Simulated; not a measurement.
# HoSe2Na, ωPBEh: a self-consistent calculation at fixed positions

Program: an electronic-structure code (development build), plane waves with its own PAW datasets. The cell is a known structure type with other elements put in, at an estimated volume. It was generated, and needn't be a real material.

## Input

Lengths are in Å, energies in eV and positions fractional. Keys for the starting density, mixing and convergence are left out.

```yaml
crystal:
  lattice:
    - [2.023741, 3.505221, 0.0]
    - [-2.023741, 3.505221, 0.0]
    - [0.0, -2.336811, 6.768017]
  atoms:
    - { symbol: Ho, position: [0.0, 0.0, 0.0], spin: 4.0 }
    - { symbol: Se, position: [0.25749, 0.25749, 0.77247] }
    - { symbol: Se, position: [0.74251, 0.74251, 0.22753] }
    - { symbol: Na, position: [0.5, 0.5, 0.5] }
kpoints:
  mp_grid: { grid: [3, 3, 2], shift: [0, 0, 0] }
magnetization:
  spin_polarized: true
scf:
  occupations: { method: gaussian, width: 0.0717 }
hamiltonian:
  pseudopotentials: { kind: paw }
  xc: wpbeh
basis:
  ecutwfc: 420
```

## Result

The hybrid ran on the mesh above. Its free energy and density were then corrected to a 5×5×3 mesh, by adding the change that a PBE run showed between the two meshes.

- Free energy: -23747.1163 eV per cell, -5936.7791 eV per atom (its zero depends on the PAW datasets)
- Valence electrons: 62
- Spin: collinear
- Total spin moment of the cell: about 4.0 μB

Electrons near each atom are the smooth valence density's integral over a sphere (radii in Å: Ho 1.40, Se 1.40, Na 1.40). The spheres may overlap, only waves up to 11 Å⁻¹ are summed, and the values aren't ionic charges. The spin moments are the program's own, from other spheres that don't overlap.

| Atom | Electrons | Spin moment, μB |
|---|---|---|
| Ho 1 | 18.71 | 3.99 |
| Se 2 | 15.22 | -0.01 |
| Se 3 | 15.22 | -0.01 |
| Na 4 | 8.24 | 0.00 |

Long-wave Fourier components of the smooth valence density, as its integral over the cell times exp(-iG·r), in electrons:

| h k l | d, Å | Re | Im |
|---|---|---|---|
| 0 0 1 | 6.768 | 14.6 | 0.00 |
| 0 1 0 | 3.454 | 6.42 | 0.00 |
| 1 0 0 | 3.454 | 6.42 | 0.00 |
| 1 1 -1 | 3.454 | 6.42 | 0.00 |
| 0 0 2 | 3.384 | -1.26 | 0.00 |
| 0 1 -1 | 3.313 | -2.09 | 0.00 |
| 1 0 -1 | 3.313 | -2.09 | 0.00 |
| 1 1 0 | 3.313 | -2.08 | 0.00 |
| 0 1 1 | 2.884 | 40.5 | 0.00 |
| 1 0 1 | 2.884 | 40.5 | 0.00 |
| 1 1 -2 | 2.884 | 40.5 | 0.00 |
| 0 1 -2 | 2.653 | 1.18 | 0.00 |
| 1 0 -2 | 2.653 | 1.18 | 0.00 |
| 1 1 1 | 2.653 | 1.18 | 0.00 |

This state isn't known to be the ground state. A hybrid can settle in a wrong state on a partly filled d or f shell, so these values are doubtful.
